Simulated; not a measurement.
# Mg2Sb2Sr, r2SCAN: a self-consistent calculation at fixed positions

Program: an electronic-structure code (development build), plane waves with its own PAW datasets. The cell is strained, with displaced atoms. It was generated, and needn't be a real material.

## Input

Lengths are in Å, energies in eV and positions fractional. Keys for the starting density, mixing and convergence are left out.

```yaml
crystal:
  lattice:
    - [4.833132, 0.052627, -0.023717]
    - [-2.37099, 4.031843, 0.049033]
    - [-0.039512, 0.071512, 7.931153]
  atoms:
    - { symbol: Mg, position: [0.35314, 0.670803, 0.642124] }
    - { symbol: Mg, position: [0.642065, 0.314661, 0.373721] }
    - { symbol: Sb, position: [0.36662, 0.688785, 0.246256] }
    - { symbol: Sb, position: [0.648706, 0.336134, 0.745712] }
    - { symbol: Sr, position: [0.990287, 0.022203, 0.020544] }
kpoints:
  mp_grid: { grid: [4, 5, 3], shift: [0.0, 0.5, 0.5] }
magnetization:
  spin_polarized: false
scf:
  occupations: { method: gaussian, width: 0.0666 }
  lower_state_search: "off"
hamiltonian:
  pseudopotentials: { kind: paw }
  xc: r2scan
basis:
  ecutwfc: 500
```

## Result

- Free energy: -20410.5461 eV per cell, -4082.1092 eV per atom (its zero depends on the PAW datasets)
- Energy extrapolated to zero smearing: -20410.5461 eV per cell
- Valence electrons: 60
- k-points at the start of the run: 31
- Spin: not polarised

Electrons near each atom are the smooth valence density's integral over a sphere (radii in Å: Mg 1.40, Sb 1.40, Sr 1.40). The spheres may overlap, only waves up to 11 Å⁻¹ are summed, and the values aren't ionic charges.

| Atom | Electrons |
|---|---|
| Mg 1 | 8.83 |
| Mg 2 | 8.83 |
| Sb 3 | 13.30 |
| Sb 4 | 13.27 |
| Sr 5 | 7.99 |

Long-wave Fourier components of the smooth valence density, as the integral over the cell of the density times exp(-iG·r), in electrons:

| h k l | d, Å | Re | Im |
|---|---|---|---|
| 0 0 1 | 7.930 | -3.84 | -0.48 |
| 1 0 0 | 4.193 | -17.9 | 0.93 |
| 1 -1 0 | 4.112 | -10.1 | 1.18 |
| 0 1 0 | 4.057 | -10.7 | -0.39 |
| 0 0 2 | 3.965 | -17.8 | -2.49 |
| 1 0 1 | 3.708 | 4.76 | -0.55 |
| 1 0 -1 | 3.706 | 19.1 | -0.31 |
| 1 -1 -1 | 3.677 | 1.02 | 2.04 |
| 0 1 1 | 3.639 | 18.1 | -2.45 |
| 1 -1 1 | 3.624 | 18.7 | 1.93 |
| 0 1 -1 | 3.585 | 1.79 | 3.23 |
| 1 0 2 | 2.882 | 5.43 | 0.00 |
| 1 -1 -2 | 2.880 | -0.57 | 1.00 |
| 1 0 -2 | 2.880 | 26.7 | 1.67 |

This state isn't known to be the ground state.
